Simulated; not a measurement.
# Pt4In2Sr4, r2SCAN: a self-consistent calculation at fixed positions

Program: an electronic-structure code (development build), plane waves with its own PAW datasets. The cell is strained, with displaced atoms. It was generated, and needn't be a real material.

## Input

Lengths are in Å, energies in eV and positions fractional. Keys for the starting density, mixing and convergence are left out.

```yaml
crystal:
  lattice:
    - [4.898603, 2.924106, -0.081112]
    - [4.957856, -3.025678, 0.12259]
    - [1.78328, 0.25622, -7.868264]
  atoms:
    - { symbol: Pt, position: [0.28227, 0.997043, 0.976949] }
    - { symbol: Pt, position: [0.980832, 0.658881, 0.497394] }
    - { symbol: Pt, position: [0.709421, 0.96343, 0.017532] }
    - { symbol: Pt, position: [0.108353, 0.262281, 0.457533] }
    - { symbol: In, position: [0.081462, 0.854926, 0.751803] }
    - { symbol: In, position: [0.857054, 0.098957, 0.283536] }
    - { symbol: Sr, position: [0.468703, 0.246506, 0.60344] }
    - { symbol: Sr, position: [0.823495, 0.480975, 0.854597] }
    - { symbol: Sr, position: [0.531214, 0.75684, 0.343641] }
    - { symbol: Sr, position: [0.184901, 0.466936, 0.143493] }
kpoints:
  mp_grid: { grid: [4, 4, 3], shift: [0.5, 0.0, 0.5] }
magnetization:
  spin_polarized: false
scf:
  occupations: { method: gaussian, width: 0.0104 }
  lower_state_search: "off"
hamiltonian:
  pseudopotentials: { kind: paw }
  xc: r2scan
basis:
  ecutwfc: 500
```

## Result

- Free energy: -75594.3831 eV per cell, -7559.4383 eV per atom (its zero depends on the PAW datasets)
- Energy extrapolated to zero smearing: -75594.3829 eV per cell
- Valence electrons: 138
- k-points at the start of the run: 24
- Spin: not polarised

Electrons near each atom are the smooth valence density's integral over a sphere (radii in Å: Pt 1.40, In 1.40, Sr 1.40). The spheres may overlap, only waves up to 11 Å⁻¹ are summed, and the values aren't ionic charges.

| Atom | Electrons |
|---|---|
| Pt 1 | 17.12 |
| Pt 2 | 17.66 |
| Pt 3 | 17.21 |
| Pt 4 | 17.72 |
| In 5 | 11.65 |
| In 6 | 11.66 |
| Sr 7 | 8.29 |
| Sr 8 | 8.15 |
| Sr 9 | 8.21 |
| Sr 10 | 8.24 |

Long-wave Fourier components of the smooth valence density, as its integral over the cell times exp(-iG·r), in electrons:

| h k l | d, Å | Re | Im |
|---|---|---|---|
| 0 0 1 | 7.862 | -3.06 | -5.77 |
| 0 1 0 | 5.133 | 21.8 | 1.19 |
| 1 0 0 | 4.976 | 27.2 | -4.95 |
| 1 1 0 | 4.809 | -19.5 | 5.19 |
| 1 0 1 | 4.572 | -14.2 | 6.59 |
| 1 1 1 | 4.570 | 5.37 | -0.36 |
| 0 1 1 | 4.415 | 19.0 | 5.64 |
| 0 1 -1 | 4.191 | 33.6 | 7.68 |
| 0 0 2 | 3.931 | 29.3 | 11.9 |
| 1 0 -1 | 3.913 | -25.0 | 3.91 |
| 1 1 -1 | 3.754 | 5.70 | -8.53 |
| 1 1 2 | 3.433 | -8.54 | -0.10 |
| 1 0 2 | 3.378 | -1.71 | 0.17 |
| 0 1 2 | 3.210 | 4.66 | 0.65 |

This state isn't known to be the ground state.
